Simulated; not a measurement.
# K4Ni4Ge4, a composed functional: a self-consistent calculation at fixed positions

Program: an electronic-structure code (development build), plane waves with its own PAW datasets. The cell is a known structure type with other elements put in, then strained and with its atoms displaced. It was generated, and needn't be a real material.

## Input

Lengths are in Å, energies in eV and positions fractional. Keys for the starting density, mixing and convergence are left out.

```yaml
crystal:
  lattice:
    - [7.080665, 0.139672, -0.004153]
    - [0.083403, 4.217773, -0.149569]
    - [-0.00475, -0.286441, 8.391875]
  atoms:
    - { symbol: K, position: [0.015815, 0.297344, 0.674303] }
    - { symbol: K, position: [0.484757, 0.758035, 0.146112] }
    - { symbol: K, position: [0.4767, 0.245275, 0.814154] }
    - { symbol: K, position: [0.987512, 0.762889, 0.324127] }
    - { symbol: Ni, position: [0.147119, 0.233731, 0.072557] }
    - { symbol: Ni, position: [0.346864, 0.735222, 0.572227] }
    - { symbol: Ni, position: [0.644385, 0.259228, 0.430337] }
    - { symbol: Ni, position: [0.862048, 0.76266, 0.930894] }
    - { symbol: Ge, position: [0.281775, 0.251301, 0.368597] }
    - { symbol: Ge, position: [0.233448, 0.759198, 0.875807] }
    - { symbol: Ge, position: [0.799406, 0.199976, 0.111969] }
    - { symbol: Ge, position: [0.708495, 0.727372, 0.620597] }
kpoints:
  mp_grid: { grid: [3, 4, 2], shift: [0.5, 0.5, 0.0] }
magnetization:
  spin_polarized: false
scf:
  occupations: { method: fermi_dirac }
  lower_state_search: "off"
hamiltonian:
  pseudopotentials: { kind: paw }
  xc:
    exchange: { pbe: { weight: 1.0, kappa: 0.821, mu: 0.1223 } }
    correlation: { pbe: { weight: 1.0, beta: 0.0417 } }
basis:
  ecutwfc: 420
```

## Result

- Free energy: -46302.5240 eV per cell, -3858.5437 eV per atom (its zero depends on the PAW datasets)
- Energy extrapolated to zero smearing: -46302.3641 eV per cell
- Valence electrons: 164
- k-points at the start of the run: 12
- Spin: not polarised

Electrons near each atom are the smooth valence density's integral over a sphere (radii in Å: K 1.40, Ni 1.38, Ge 1.40). The spheres may overlap, only waves up to 11 Å⁻¹ are summed, and the values aren't ionic charges.

| Atom | Electrons |
|---|---|
| K 1 | 7.99 |
| K 2 | 7.97 |
| K 3 | 8.03 |
| K 4 | 7.98 |
| Ni 5 | 17.39 |
| Ni 6 | 17.34 |
| Ni 7 | 17.27 |
| Ni 8 | 17.34 |
| Ge 9 | 12.81 |
| Ge 10 | 12.88 |
| Ge 11 | 12.85 |
| Ge 12 | 12.79 |

Long-wave Fourier components of the smooth valence density, as its integral over the cell times exp(-iG·r), in electrons:

| h k l | d, Å | Re | Im |
|---|---|---|---|
| 0 0 1 | 8.377 | 1.68 | 1.02 |
| 1 0 0 | 7.077 | 0.51 | -3.97 |
| 1 0 1 | 5.408 | 31.1 | -3.56 |
| 1 0 -1 | 5.403 | 29.0 | 1.53 |
| 0 1 0 | 4.208 | 2.11 | 0.69 |
| 0 0 2 | 4.188 | 26.8 | -2.25 |
| 0 1 -1 | 3.869 | 44.4 | 6.23 |
| 1 1 0 | 3.681 | 1.81 | 0.40 |
| 0 1 1 | 3.659 | -24.8 | -4.19 |
| 1 0 2 | 3.606 | 3.99 | 3.64 |
| 1 0 -2 | 3.603 | -4.32 | 3.95 |
| 1 -1 0 | 3.556 | 3.71 | 2.49 |
| 2 0 0 | 3.538 | -30.2 | 5.21 |
| 1 1 -1 | 3.447 | -13.1 | 0.57 |

This state isn't known to be the ground state.
